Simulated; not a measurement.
# Er2O2Cl2, r2SCAN +U with spin-orbit coupling: a self-consistent calculation at fixed positions

Program: an electronic-structure code (development build), plane waves with its own PAW datasets. The cell is a known structure type with other elements put in, at an estimated volume. It was generated, and needn't be a real material.

## Input

Lengths are in Å, energies in eV and positions fractional. Keys for the starting density, mixing and convergence are left out.

```yaml
crystal:
  lattice:
    - [3.963058, 0.0, 0.0]
    - [0.0, 3.963058, 0.0]
    - [0.0, 0.0, 6.709145]
  atoms:
    - { symbol: Er, position: [0.0, 0.5, 0.18], spin: 3, spin_axis: [0.0, 0.0, 1.0] }
    - { symbol: Er, position: [0.5, 0.0, 0.82], spin: -3, spin_axis: [0.0, 0.0, 1.0] }
    - { symbol: O, position: [0.0, 0.0, 0.0] }
    - { symbol: O, position: [0.5, 0.5, 0.0] }
    - { symbol: Cl, position: [0.0, 0.5, 0.64] }
    - { symbol: Cl, position: [0.5, 0.0, 0.36] }
kpoints:
  mp_grid: { grid: [5, 5, 3], shift: [0.0, 0.0, 0.0] }
magnetization:
  noncollinear: true
  spin_orbit: true
scf:
  occupations: { method: fermi_dirac }
hamiltonian:
  pseudopotentials: { kind: paw_fr }
  xc: r2scan
  hubbard:
    projectors: all-electron-ortho-atomic
    sites: [{ species: Er, l: f, u_eff: 7.07 }]
basis:
  ecutwfc: 500
```

## Result

- Free energy: -27472.9107 eV per cell, -4578.8185 eV per atom (its zero depends on the PAW datasets)
- Energy extrapolated to zero smearing: -27472.9107 eV per cell
- Valence electrons: 70
- k-points at the start of the run: 75 (the crystal's symmetry wasn't imposed)
- Spin: spinor wavefunctions
- Total spin moment of the cell: about (0.0, 0.0, 0.0) μB

Electrons near each atom are the smooth valence density's integral over a sphere (radii in Å: Er 1.40, O 0.95, Cl 1.28). The spheres may overlap, only waves up to 11 Å⁻¹ are summed, and the values aren't ionic charges. The spin moments are the program's own, under a smooth weight round each atom that overlaps its neighbours', so an atom can show some of a neighbour's spin and they needn't add up to the total.

| Atom | Electrons | Spin moment (x, y, z), μB |
|---|---|---|
| Er 1 | 19.72 | 0.00, 0.00, 2.88 |
| Er 2 | 19.72 | 0.00, 0.00, -2.88 |
| O 3 | 5.74 | 0.00, 0.00, 0.00 |
| O 4 | 5.74 | 0.00, 0.00, 0.00 |
| Cl 5 | 6.28 | 0.00, 0.00, 0.00 |
| Cl 6 | 6.28 | 0.00, 0.00, 0.00 |

Eigenvalues of the Hubbard occupation matrices (spin and orbital together):

- Er 1 4f: 0.00 0.01 0.01 1.00 1.00 1.00 1.00 1.00 1.00 1.00 1.00 1.00 1.00 1.00
- Er 2 4f: 0.00 0.01 0.01 1.00 1.00 1.00 1.00 1.00 1.00 1.00 1.00 1.00 1.00 1.00

Long-wave Fourier components of the smooth valence density, as its integral over the cell times exp(-iG·r), in electrons:

| h k l | d, Å | Re | Im |
|---|---|---|---|
| 0 0 1 | 6.709 | 20.5 | 0.00 |
| 0 1 1 | 3.412 | -0.01 | 21.6 |
| 0 1 -1 | 3.412 | 0.01 | -21.6 |
| 1 0 1 | 3.412 | 0.00 | -21.6 |
| 1 0 -1 | 3.412 | 0.00 | 21.6 |
| 0 0 2 | 3.355 | -11.1 | 0.00 |
| 1 1 0 | 2.802 | -25.0 | -0.01 |
| 1 -1 0 | 2.802 | -25.0 | 0.01 |
| 1 1 1 | 2.586 | 0.77 | 0.00 |
| 1 1 -1 | 2.586 | 0.77 | 0.00 |
| 1 -1 1 | 2.586 | 0.77 | 0.00 |
| 1 -1 -1 | 2.586 | 0.77 | 0.00 |
| 0 1 2 | 2.560 | -0.01 | 25.1 |
| 0 1 -2 | 2.560 | 0.01 | -25.1 |

This state isn't known to be the ground state. An open f shell has many self-consistent states, and a run often ends in a higher one.
